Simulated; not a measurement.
# Ga2F6, r2SCAN: a self-consistent calculation at fixed positions

Program: an electronic-structure code (development build), plane waves with its own PAW datasets. The cell is strained, with displaced atoms. It was generated, and needn't be a real material.

## Input

Lengths are in Å, energies in eV and positions fractional. Keys for the starting density, mixing and convergence are left out.

```yaml
crystal:
  lattice:
    - [5.093318, -0.011199, -0.037165]
    - [-2.556357, 4.397842, 0.05165]
    - [-2.581999, 1.502668, 4.40574]
  atoms:
    - { symbol: Ga, position: [0.989672, 0.956835, 0.063111] }
    - { symbol: Ga, position: [0.484386, 0.49058, 0.487121] }
    - { symbol: F, position: [0.120222, 0.614486, 0.259173] }
    - { symbol: F, position: [0.328837, 0.232214, 0.286315] }
    - { symbol: F, position: [0.744591, 0.847309, 0.239929] }
    - { symbol: F, position: [0.868286, 0.389613, 0.743726] }
    - { symbol: F, position: [0.619315, 0.726528, 0.744923] }
    - { symbol: F, position: [0.240973, 0.15096, 0.775454] }
kpoints:
  mp_grid: { grid: [4, 4, 4], shift: [0.0, 0.5, 0.0] }
magnetization:
  spin_polarized: false
scf:
  occupations: { method: fermi_dirac }
  lower_state_search: "off"
hamiltonian:
  pseudopotentials: { kind: paw }
  xc: r2scan
basis:
  ecutwfc: 500
```

## Result

- Free energy: -12443.4156 eV per cell, -1555.4269 eV per atom (its zero depends on the PAW datasets)
- Energy extrapolated to zero smearing: -12443.4156 eV per cell
- Valence electrons: 68
- k-points at the start of the run: 32
- Spin: not polarised

Electrons near each atom are the smooth valence density's integral over a sphere (radii in Å: Ga 1.40, F 0.96). The spheres may overlap, only waves up to 11 Å⁻¹ are summed, and the values aren't ionic charges.

| Atom | Electrons |
|---|---|
| Ga 1 | 13.48 |
| Ga 2 | 13.34 |
| F 3 | 6.82 |
| F 4 | 6.85 |
| F 5 | 6.91 |
| F 6 | 6.74 |
| F 7 | 6.76 |
| F 8 | 6.75 |

Long-wave Fourier components of the smooth valence density, as its integral over the cell times exp(-iG·r), in electrons:

| h k l | d, Å | Re | Im |
|---|---|---|---|
| 0 0 1 | 4.375 | -1.61 | -4.49 |
| 1 -1 -1 | 4.210 | -0.49 | 2.54 |
| 1 0 0 | 4.164 | 1.40 | -1.24 |
| 0 1 0 | 4.146 | -2.88 | 2.20 |
| 0 1 1 | 3.676 | 26.0 | -0.87 |
| 1 0 -1 | 3.662 | 24.5 | 6.39 |
| 1 -1 0 | 3.629 | 26.5 | -1.50 |
| 1 -1 -2 | 2.659 | 6.73 | 0.85 |
| 1 0 1 | 2.624 | 11.4 | -1.96 |
| 0 1 -1 | 2.610 | 10.9 | 6.88 |
| 2 -1 -1 | 2.546 | 3.76 | 1.79 |
| 1 -2 -1 | 2.543 | 5.77 | -1.59 |
| 1 1 0 | 2.534 | -0.32 | 1.35 |
| 0 1 2 | 2.268 | 4.49 | -5.62 |

This state isn't known to be the ground state.
